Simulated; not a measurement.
# Zn2Ge2Li4, PBE: a self-consistent calculation at fixed positions

Program: an electronic-structure code (development build), plane waves with its own PAW datasets. The cell is strained, with displaced atoms. It was generated, and needn't be a real material.

## Input

Lengths are in Å, energies in eV and positions fractional. Keys for the starting density, mixing and convergence are left out.

```yaml
crystal:
  lattice:
    - [-3.123112, 0.021547, 3.178471]
    - [3.013479, 0.022994, 3.068838]
    - [0.001447, 6.262178, 0.04454]
  atoms:
    - { symbol: Zn, position: [0.970976, 0.457759, 0.751877] }
    - { symbol: Zn, position: [0.511335, 0.093088, 0.299887] }
    - { symbol: Ge, position: [0.060575, 0.93041, 0.482724] }
    - { symbol: Ge, position: [0.48473, 0.569049, 0.022941] }
    - { symbol: Li, position: [0.95909, 0.078794, 0.038572] }
    - { symbol: Li, position: [0.521839, 0.467976, 0.519619] }
    - { symbol: Li, position: [0.070367, 0.442096, 0.244482] }
    - { symbol: Li, position: [0.481942, 0.056055, 0.70462] }
kpoints:
  mp_grid: { grid: [4, 4, 3], shift: [0.0, 0.5, 0.5] }
magnetization:
  spin_polarized: false
scf:
  occupations: { method: fermi_dirac }
  lower_state_search: "off"
hamiltonian:
  pseudopotentials: { kind: paw }
  xc: pbe
basis:
  ecutwfc: 420
```

## Result

- Free energy: -16047.4269 eV per cell, -2005.9284 eV per atom (its zero depends on the PAW datasets)
- Energy extrapolated to zero smearing: -16047.4127 eV per cell
- Valence electrons: 64
- k-points at the start of the run: 24
- Spin: not polarised

Electrons near each atom are the smooth valence density's integral over a sphere (radii in Å: Zn 1.40, Ge 1.40, Li 1.40). The spheres may overlap, only waves up to 11 Å⁻¹ are summed, and the values aren't ionic charges.

| Atom | Electrons |
|---|---|
| Zn 1 | 11.18 |
| Zn 2 | 11.41 |
| Ge 3 | 12.99 |
| Ge 4 | 12.82 |
| Li 5 | 2.79 |
| Li 6 | 3.06 |
| Li 7 | 3.05 |
| Li 8 | 2.90 |

Long-wave Fourier components of the smooth valence density, as the integral over the cell of the density times exp(-iG·r), in electrons:

| h k l | d, Å | Re | Im |
|---|---|---|---|
| 0 0 1 | 6.262 | -3.97 | -3.08 |
| 1 0 0 | 4.455 | -1.18 | -3.27 |
| 0 1 0 | 4.300 | -1.54 | -1.53 |
| 1 0 1 | 3.647 | -15.1 | 16.9 |
| 1 0 -1 | 3.614 | -10.7 | -10.8 |
| 0 1 1 | 3.562 | -20.0 | -11.6 |
| 0 1 -1 | 3.528 | -16.9 | 13.8 |
| 0 0 2 | 3.131 | 3.62 | 2.08 |
| 1 1 0 | 3.122 | 4.65 | -0.90 |
| 1 -1 0 | 3.067 | -0.61 | -4.54 |
| 1 1 1 | 2.810 | 9.19 | -9.32 |
| 1 1 -1 | 2.778 | -5.82 | -2.20 |
| 1 -1 -1 | 2.755 | 5.72 | 18.1 |
| 1 -1 1 | 2.753 | 1.57 | 10.9 |

This state isn't known to be the ground state.
